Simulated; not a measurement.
# Lu2V2O8, PBE: a self-consistent calculation at fixed positions

Program: an electronic-structure code (development build), plane waves with its own PAW datasets. The cell is a slab in vacuum. It was generated, and needn't be a real material.

## Input

Lengths are in Å, energies in eV and positions fractional. Keys for the starting density, mixing and convergence are left out.

```yaml
crystal:
  lattice:
    - [6.033177, 0.0, 0.0]
    - [-0.911205, 9.48714, 0.0]
    - [0.0, 0.0, 19.19359749]
  atoms:
    - { symbol: Lu, position: [0.551179, 0.670895, 0.55714399] }
    - { symbol: Lu, position: [0.080885, 0.812585, 0.44285601] }
    - { symbol: V, position: [0.394751, 0.051001, 0.51728856] }
    - { symbol: V, position: [0.23625, 0.432304, 0.48163742] }
    - { symbol: O, position: [0.412571, 0.873072, 0.5226485] }
    - { symbol: O, position: [0.901954, 0.839132, 0.54974646] }
    - { symbol: O, position: [0.171317, 0.069311, 0.46647155] }
    - { symbol: O, position: [0.996097, 0.345554, 0.51207428] }
    - { symbol: O, position: [0.225933, 0.608601, 0.47783809] }
    - { symbol: O, position: [0.641747, 0.137454, 0.48749142] }
    - { symbol: O, position: [0.456253, 0.416652, 0.53583761] }
    - { symbol: O, position: [0.731264, 0.644018, 0.44855208] }
kpoints:
  mp_grid: { grid: [3, 2, 1], shift: [0.5, 0.0, 0.0] }
magnetization:
  spin_polarized: true
scf:
  occupations: { method: gaussian, width: 0.2927 }
hamiltonian:
  pseudopotentials: { kind: paw }
  xc: pbe
efield:
  axis: 3
  dipole_correction: true
basis:
  ecutwfc: 420
```

## Result

- Free energy: -39829.4080 eV per cell, -3319.1173 eV per atom (its zero depends on the PAW datasets)
- Energy extrapolated to zero smearing: -39829.3050 eV per cell
- Valence electrons: 124
- k-points at the start of the run: 4
- Spin: collinear
- Total spin moment of the cell: about 0.0 μB

Electrons near each atom are the smooth valence density's integral over a sphere (radii in Å: Lu 1.40, V 1.40, O 0.95). The spheres may overlap, only waves up to 11 Å⁻¹ are summed, and the values aren't ionic charges. The spin moments are the program's own, from other spheres that don't overlap.

| Atom | Electrons | Spin moment, μB |
|---|---|---|
| Lu 1 | 22.66 | -0.01 |
| Lu 2 | 22.65 | -0.01 |
| V 3 | 13.98 | -0.17 |
| V 4 | 14.09 | -0.14 |
| O 5 | 5.72 | 0.01 |
| O 6 | 5.42 | 0.27 |
| O 7 | 5.64 | 0.01 |
| O 8 | 5.54 | 0.02 |
| O 9 | 5.74 | 0.01 |
| O 10 | 5.52 | 0.03 |
| O 11 | 5.63 | 0.01 |
| O 12 | 5.41 | 0.28 |

Long-wave Fourier components of the smooth valence density, as its integral over the cell times exp(-iG·r), in electrons:

| h k l | d, Å | Re | Im |
|---|---|---|---|
| 0 0 1 | 19.194 | -119 | -0.06 |
| 0 0 2 | 9.597 | 103 | 0.10 |
| 0 1 0 | 9.487 | -1.96 | 36.3 |
| 0 1 1 | 8.505 | 1.97 | -36.9 |
| 0 1 -1 | 8.505 | 1.53 | -29.2 |
| 0 1 2 | 6.747 | -1.55 | 30.8 |
| 0 1 -2 | 6.747 | -0.81 | 17.0 |
| 0 0 3 | 6.398 | -80.6 | -0.11 |
| 1 0 0 | 6.005 | -9.88 | -22.6 |
| 1 0 1 | 5.731 | 3.32 | 7.52 |
| 1 0 -1 | 5.731 | 16.1 | 37.2 |
| 1 -1 0 | 5.309 | 12.3 | -5.45 |
| 0 1 3 | 5.304 | 0.76 | -19.3 |
| 0 1 -3 | 5.304 | -0.06 | -2.20 |

This state isn't known to be the ground state.
